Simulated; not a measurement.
# O10Sr2CsTa3, r2SCAN: a self-consistent calculation at fixed positions

Program: an electronic-structure code (development build), plane waves with its own PAW datasets. The cell is strained, with displaced atoms. It was generated, and needn't be a real material.

## Input

Lengths are in Å, energies in eV and positions fractional. Keys for the starting density, mixing and convergence are left out.

```yaml
crystal:
  lattice:
    - [3.87654261, -0.079744, -0.03655912]
    - [-0.079744, 3.89521382, -0.02542788]
    - [-0.14567297, -0.10131955, 15.54621227]
  atoms:
    - { symbol: O, position: [0.01490547, 0.49564574, 0.25775905] }
    - { symbol: O, position: [0.49571135, 0.00275926, 0.25998978] }
    - { symbol: O, position: [0.98959465, 0.50039655, 0.74128066] }
    - { symbol: O, position: [0.48847593, 0.01187432, 0.74310102] }
    - { symbol: Sr, position: [0.49220146, 0.49760554, 0.14386148] }
    - { symbol: Sr, position: [0.4961068, 0.48624998, 0.85572427] }
    - { symbol: O, position: [0.99535021, 0.00975519, 0.39352293] }
    - { symbol: O, position: [0.01052571, 0.99785091, 0.60555342] }
    - { symbol: Cs, position: [0.49504824, 0.50839675, 0.5040662] }
    - { symbol: Ta, position: [0.00263706, 0.00381482, 0.28366935] }
    - { symbol: Ta, position: [0.00881232, 0.00156561, 0.71905593] }
    - { symbol: O, position: [0.99911354, 0.0125735, 0.1242489] }
    - { symbol: O, position: [0.99078861, 0.99700876, 0.87178701] }
    - { symbol: O, position: [0.99620235, 0.49485096, 0.99917217] }
    - { symbol: O, position: [0.49082856, 0.01465063, 0.99936573] }
    - { symbol: Ta, position: [0.01063653, 0.00307589, 0.99830307] }
kpoints:
  mp_grid: { grid: [5, 5, 2], shift: [0.5, 0.5, 0.5] }
magnetization:
  spin_polarized: false
scf:
  occupations: { method: methfessel_paxton, width: 0.0309 }
  lower_state_search: "off"
hamiltonian:
  pseudopotentials: { kind: paw }
  xc: r2scan
basis:
  ecutwfc: 500
```

## Result

- Free energy: -48339.4881 eV per cell, -3021.2180 eV per atom (its zero depends on the PAW datasets)
- Energy extrapolated to zero smearing: -48339.4881 eV per cell
- Valence electrons: 128
- k-points at the start of the run: 25
- Spin: not polarised

Electrons near each atom are the smooth valence density's integral over a sphere (radii in Å: O 0.95, Sr 1.40, Cs 1.40, Ta 1.40). The spheres may overlap, only waves up to 11 Å⁻¹ are summed, and the values aren't ionic charges.

| Atom | Electrons |
|---|---|
| O 1 | 5.85 |
| O 2 | 5.86 |
| O 3 | 5.85 |
| O 4 | 5.87 |
| Sr 5 | 8.04 |
| Sr 6 | 8.06 |
| O 7 | 5.84 |
| O 8 | 5.78 |
| Cs 9 | 6.69 |
| Ta 10 | 12.34 |
| Ta 11 | 12.23 |
| O 12 | 5.77 |
| O 13 | 5.78 |
| O 14 | 5.88 |
| O 15 | 5.90 |
| Ta 16 | 12.26 |

Long-wave Fourier components of the smooth valence density, as the integral over the cell of the density times exp(-iG·r), in electrons:

| h k l | d, Å | Re | Im |
|---|---|---|---|
| 0 0 1 | 15.543 | 20.4 | 0.54 |
| 0 0 2 | 7.771 | -15.1 | 0.47 |
| 0 0 3 | 5.181 | 12.8 | 0.32 |
| 0 1 0 | 3.893 | 28.7 | -2.64 |
| 0 0 4 | 3.886 | 24.1 | -1.28 |
| 1 0 0 | 3.874 | 28.7 | -2.44 |
| 0 1 -1 | 3.788 | 1.23 | -1.42 |
| 1 0 -1 | 3.776 | 1.30 | -0.39 |
| 0 1 1 | 3.764 | 0.74 | -1.26 |
| 1 0 1 | 3.742 | 0.76 | -0.27 |
| 0 1 -2 | 3.499 | -5.63 | -0.54 |
| 1 0 -2 | 3.494 | -4.41 | 0.03 |
| 0 1 2 | 3.462 | -4.94 | 1.18 |
| 1 0 2 | 3.441 | -6.07 | 0.73 |

This state isn't known to be the ground state.
